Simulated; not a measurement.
# Mo2La2O8, a composed functional: a self-consistent calculation at fixed positions

Program: an electronic-structure code (development build), plane waves with its own PAW datasets. The cell is disordered. It was generated, and needn't be a real material.

## Input

Lengths are in Å, energies in eV and positions fractional. Keys for the starting density, mixing and convergence are left out.

```yaml
crystal:
  lattice:
    - [5.655894, -0.117351, 0.627083]
    - [-0.316425, 6.370759, 0.676078]
    - [0.73506, -0.335486, 4.964891]
  atoms:
    - { symbol: Mo, position: [0.964513, 0.788808, 0.933038] }
    - { symbol: Mo, position: [0.947533, 0.562152, 0.444044] }
    - { symbol: La, position: [0.208721, 0.360981, 0.870156] }
    - { symbol: La, position: [0.438453, 0.930121, 0.120585] }
    - { symbol: O, position: [0.29503, 0.282637, 0.349948] }
    - { symbol: O, position: [0.056029, 0.981181, 0.525515] }
    - { symbol: O, position: [0.873824, 0.188432, 0.638694] }
    - { symbol: O, position: [0.521729, 0.690803, 0.67659] }
    - { symbol: O, position: [0.606738, 0.562414, 0.954964] }
    - { symbol: O, position: [0.753648, 0.890263, 0.543574] }
    - { symbol: O, position: [0.606528, 0.354524, 0.198871] }
    - { symbol: O, position: [0.583521, 0.6023, 0.337508] }
kpoints:
  mp_grid: { grid: [4, 3, 4], shift: [0.0, 0.5, 0.5] }
magnetization:
  spin_polarized: false
scf:
  occupations: { method: gaussian, width: 0.1272 }
  lower_state_search: "off"
hamiltonian:
  pseudopotentials: { kind: paw }
  xc: { exchange: { rpbe: 0.26, b88: 0.74 }, correlation: vwn5 }
basis:
  ecutwfc: 420
```

## Result

- Free energy: -27296.9196 eV per cell, -2274.7433 eV per atom (its zero depends on the PAW datasets)
- Energy extrapolated to zero smearing: -27296.8780 eV per cell
- Valence electrons: 98
- k-points at the start of the run: 24
- Spin: not polarised

Electrons near each atom are the smooth valence density's integral over a sphere (radii in Å: Mo 1.40, La 1.40, O 0.95). The spheres may overlap, only waves up to 11 Å⁻¹ are summed, and the values aren't ionic charges.

| Atom | Electrons |
|---|---|
| Mo 1 | 12.42 |
| Mo 2 | 12.28 |
| La 3 | 8.21 |
| La 4 | 8.20 |
| O 5 | 5.51 |
| O 6 | 5.48 |
| O 7 | 5.44 |
| O 8 | 5.52 |
| O 9 | 5.51 |
| O 10 | 5.45 |
| O 11 | 5.43 |
| O 12 | 5.51 |

Long-wave Fourier components of the smooth valence density, as its integral over the cell times exp(-iG·r), in electrons:

| h k l | d, Å | Re | Im |
|---|---|---|---|
| 0 1 0 | 6.396 | -10.3 | 13.2 |
| 1 0 0 | 5.490 | 5.86 | 8.26 |
| 0 0 1 | 4.858 | -5.50 | -0.29 |
| 1 -1 0 | 4.314 | 17.5 | -5.76 |
| 1 0 1 | 4.217 | -11.2 | 5.44 |
| 1 1 0 | 4.033 | -6.45 | -0.74 |
| 0 1 1 | 3.959 | -4.90 | 8.29 |
| 0 1 -1 | 3.784 | 4.67 | -1.84 |
| 1 -1 1 | 3.539 | -13.2 | -2.49 |
| 1 1 1 | 3.503 | 0.46 | 9.09 |
| 1 0 -1 | 3.247 | -6.57 | -15.7 |
| 0 2 0 | 3.198 | -1.83 | 3.61 |
| 1 -1 -1 | 2.983 | 11.9 | -10.8 |
| 1 -2 0 | 2.849 | -7.48 | 1.76 |

This state isn't known to be the ground state.
